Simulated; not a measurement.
# BiH6K2O6, r2SCAN: a self-consistent calculation at fixed positions

Program: an electronic-structure code (development build), plane waves with its own PAW datasets. The cell is a known structure type with other elements put in, at an estimated volume. It was generated, and needn't be a real material.

## Input

Lengths are in Å, energies in eV and positions fractional. Keys for the starting density, mixing and convergence are left out.

```yaml
crystal:
  lattice:
    - [3.332598, 1.924072, 4.352095]
    - [-3.332598, 1.924072, 4.352095]
    - [0.0, -3.848155, 4.352095]
  atoms:
    - { symbol: Bi, position: [0.0, 0.0, 0.0] }
    - { symbol: H, position: [0.23731, 0.359005, 0.797866] }
    - { symbol: H, position: [0.797866, 0.23731, 0.359005] }
    - { symbol: H, position: [0.359005, 0.797866, 0.23731] }
    - { symbol: H, position: [0.76269, 0.640995, 0.202134] }
    - { symbol: H, position: [0.202134, 0.76269, 0.640995] }
    - { symbol: H, position: [0.640995, 0.202134, 0.76269] }
    - { symbol: K, position: [0.28715, 0.28715, 0.28715] }
    - { symbol: K, position: [0.71285, 0.71285, 0.71285] }
    - { symbol: O, position: [0.296, 0.1778, 0.7986] }
    - { symbol: O, position: [0.7986, 0.296, 0.1778] }
    - { symbol: O, position: [0.1778, 0.7986, 0.296] }
    - { symbol: O, position: [0.704, 0.8222, 0.2014] }
    - { symbol: O, position: [0.2014, 0.704, 0.8222] }
    - { symbol: O, position: [0.8222, 0.2014, 0.704] }
kpoints:
  mp_grid: { grid: [4, 4, 4], shift: [0.5, 0.5, 0.5] }
magnetization:
  spin_polarized: false
scf:
  occupations: { method: fermi_dirac, width: 0.0458 }
  lower_state_search: "off"
hamiltonian:
  pseudopotentials: { kind: paw }
  xc: r2scan
basis:
  ecutwfc: 500
```

## Result

- Free energy: -19005.2842 eV per cell, -1267.0189 eV per atom (its zero depends on the PAW datasets)
- Energy extrapolated to zero smearing: -19005.2769 eV per cell
- Valence electrons: 75
- k-points at the start of the run: 12
- Spin: not polarised

Electrons near each atom are the smooth valence density's integral over a sphere (radii in Å: Bi 1.40, H 0.66, K 1.40, O 0.95). The spheres may overlap, only waves up to 11 Å⁻¹ are summed, and the values aren't ionic charges.

| Atom | Electrons |
|---|---|
| Bi 1 | 13.23 |
| H 2 | 1.00 |
| H 3 | 1.00 |
| H 4 | 1.00 |
| H 5 | 1.00 |
| H 6 | 1.00 |
| H 7 | 1.00 |
| K 8 | 7.83 |
| K 9 | 7.83 |
| O 10 | 5.87 |
| O 11 | 5.87 |
| O 12 | 5.87 |
| O 13 | 5.87 |
| O 14 | 5.87 |
| O 15 | 5.87 |

Long-wave Fourier components of the smooth valence density, as its integral over the cell times exp(-iG·r), in electrons:

| h k l | d, Å | Re | Im |
|---|---|---|---|
| 0 1 0 | 5.279 | 13.0 | 0.00 |
| 1 0 0 | 5.279 | 13.0 | 0.00 |
| 0 0 1 | 5.279 | 13.0 | 0.00 |
| 1 1 1 | 4.352 | 11.1 | 0.00 |
| 1 1 0 | 4.324 | 8.69 | 0.00 |
| 0 1 1 | 4.324 | 8.69 | 0.00 |
| 1 0 1 | 4.324 | 8.69 | 0.00 |
| 0 1 -1 | 3.333 | 8.87 | 0.00 |
| 1 0 -1 | 3.333 | 8.87 | 0.00 |
| 1 -1 0 | 3.333 | 8.87 | 0.00 |
| 1 1 2 | 2.841 | 4.23 | 0.00 |
| 1 2 1 | 2.841 | 4.23 | 0.00 |
| 2 1 1 | 2.841 | 4.23 | 0.00 |
| 1 1 -1 | 2.818 | 5.74 | 0.00 |

This state isn't known to be the ground state.
